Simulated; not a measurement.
# InSbTeSe2, r2SCAN: a self-consistent calculation at fixed positions

Program: an electronic-structure code (development build), plane waves with its own PAW datasets. The cell is a crystal's, with a point defect. It was generated, and needn't be a real material.

## Input

Lengths are in Å, energies in eV and positions fractional. Keys for the starting density, mixing and convergence are left out.

```yaml
crystal:
  lattice:
    - [2.08329, 3.634243, -0.000384]
    - [-2.10117, 3.644566, 0.003377]
    - [-0.003032, -2.422137, 10.007477]
  atoms:
    - { symbol: In, position: [0.346373, 0.393182, 0.162603] }
    - { symbol: Sb, position: [0.596517, 0.576506, 0.801512] }
    - { symbol: Te, position: [0.232688, 0.191431, 0.626279] }
    - { symbol: Se, position: [0.807265, 0.787064, 0.345518] }
    - { symbol: Se, position: [0.033768, 0.976185, 0.995666] }
kpoints:
  mp_grid: { grid: [5, 5, 2], shift: [0.5, 0.5, 0.5] }
magnetization:
  spin_polarized: false
scf:
  occupations: { method: fermi_dirac }
  lower_state_search: "off"
hamiltonian:
  pseudopotentials: { kind: paw }
  xc: r2scan
basis:
  ecutwfc: 500
```

## Result

- Free energy: -30063.3813 eV per cell, -6012.6763 eV per atom (its zero depends on the PAW datasets)
- Energy extrapolated to zero smearing: -30063.3748 eV per cell
- Valence electrons: 76
- k-points at the start of the run: 25
- Spin: not polarised

Electrons near each atom are the smooth valence density's integral over a sphere (radii in Å: In 1.40, Sb 1.40, Te 1.40, Se 1.40). The spheres may overlap, only waves up to 11 Å⁻¹ are summed, and the values aren't ionic charges.

| Atom | Electrons |
|---|---|
| In 1 | 11.16 |
| Sb 2 | 12.89 |
| Te 3 | 14.00 |
| Se 4 | 14.82 |
| Se 5 | 14.98 |

Long-wave Fourier components of the smooth valence density, as its integral over the cell times exp(-iG·r), in electrons:

| h k l | d, Å | Re | Im |
|---|---|---|---|
| 0 0 1 | 10.008 | 6.89 | 1.36 |
| 0 0 2 | 5.004 | -5.72 | -1.11 |
| 1 1 -1 | 3.613 | 0.72 | -6.12 |
| 0 1 0 | 3.610 | 2.97 | 2.83 |
| 1 0 0 | 3.594 | 4.09 | -3.25 |
| 1 1 0 | 3.538 | -3.40 | 0.70 |
| 0 1 -1 | 3.532 | -6.45 | 2.79 |
| 1 0 -1 | 3.520 | -2.12 | 2.66 |
| 0 0 3 | 3.336 | 14.3 | -0.67 |
| 0 1 1 | 3.274 | 8.92 | -1.08 |
| 1 1 -2 | 3.274 | 10.2 | -3.79 |
| 1 0 1 | 3.259 | 8.67 | -8.91 |
| 1 1 1 | 3.114 | 45.9 | 6.56 |
| 0 1 -2 | 3.107 | 45.1 | -3.31 |

This state isn't known to be the ground state.
